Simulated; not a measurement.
# Co2Ti2O6, PBE +U: a self-consistent calculation at fixed positions

Program: an electronic-structure code (development build), plane waves with its own PAW datasets. The cell is a known structure type with other elements put in, at an estimated volume. It was generated, and needn't be a real material.

## Input

Lengths are in Å, energies in eV and positions fractional. Keys for the starting density, mixing and convergence are left out.

```yaml
crystal:
  lattice:
    - [3.4246597, 3.4246597, 0.0]
    - [3.4246597, -3.4246597, 0.0]
    - [0.0, 0.0, 3.4246597]
  atoms:
    - { symbol: Co, position: [0.0, 0.0, 0.0], spin: 3.0 }
    - { symbol: Co, position: [0.5, 0.5, 0.0], spin: 3.0 }
    - { symbol: Ti, position: [0.0, 0.5, 0.5], spin: -1.0 }
    - { symbol: Ti, position: [0.5, 0.0, 0.5], spin: -1.0 }
    - { symbol: O, position: [0.0, 0.0, 0.5] }
    - { symbol: O, position: [0.5, 0.5, 0.5] }
    - { symbol: O, position: [0.25, 0.25, 0.0] }
    - { symbol: O, position: [0.75, 0.75, 0.0] }
    - { symbol: O, position: [0.25, 0.75, 0.0] }
    - { symbol: O, position: [0.75, 0.25, 0.0] }
kpoints:
  mp_grid: { grid: [4, 4, 5], shift: [0.0, 0.0, 0.0] }
magnetization:
  spin_polarized: true
scf:
  occupations: { method: fermi_dirac, width: 0.1074 }
hamiltonian:
  pseudopotentials: { kind: paw }
  xc: pbe
  hubbard:
    projectors: all-electron-ortho-atomic
    sites:
      - { species: Co, l: d, u_eff: 2.47 }
      - { species: Ti, l: d, u_eff: 5.0 }
basis:
  ecutwfc: 420
```

## Result

- Free energy: -18641.0374 eV per cell, -1864.1037 eV per atom (its zero depends on the PAW datasets)
- Energy extrapolated to zero smearing: -18641.0295 eV per cell
- Valence electrons: 94
- k-points at the start of the run: 42 (the crystal's symmetry wasn't imposed)
- Spin: collinear
- Total spin moment of the cell: about -2.0 μB

Electrons near each atom are the smooth valence density's integral over a sphere (radii in Å: Co 1.39, Ti 1.40, O 0.95). The spheres may overlap, only waves up to 11 Å⁻¹ are summed, and the values aren't ionic charges. The spin moments are the program's own, from other spheres that don't overlap.

| Atom | Electrons | Spin moment, μB |
|---|---|---|
| Co 1 | 20.91 | 0.04 |
| Co 2 | 20.91 | 0.04 |
| Ti 3 | 10.45 | -0.93 |
| Ti 4 | 10.45 | -0.93 |
| O 5 | 5.95 | 0.01 |
| O 6 | 5.95 | 0.01 |
| O 7 | 5.95 | 0.02 |
| O 8 | 5.95 | 0.02 |
| O 9 | 5.95 | 0.02 |
| O 10 | 5.95 | 0.02 |

Long-wave Fourier components of the smooth valence density, as the integral over the cell of the density times exp(-iG·r), in electrons:

| h k l | d, Å | Re | Im |
|---|---|---|---|
| 0 0 1 | 3.425 | 20.5 | 0.00 |
| 1 1 0 | 3.425 | 20.4 | 0.00 |
| 1 -1 0 | 3.425 | 20.4 | 0.00 |
| 0 2 0 | 2.422 | 26.3 | 0.00 |
| 1 1 1 | 2.422 | 26.3 | 0.00 |
| 1 1 -1 | 2.422 | 26.3 | 0.00 |
| 1 -1 1 | 2.422 | 26.3 | 0.00 |
| 1 -1 -1 | 2.422 | 26.3 | 0.00 |
| 2 0 0 | 2.422 | 26.3 | 0.00 |
| 1 2 0 | 2.166 | 0.17 | 0.00 |
| 1 -2 0 | 2.166 | -0.17 | 0.00 |
| 2 1 0 | 2.166 | -0.17 | 0.00 |
| 2 -1 0 | 2.166 | 0.17 | 0.00 |
| 0 2 1 | 1.977 | -8.56 | 0.00 |

This state isn't known to be the ground state.
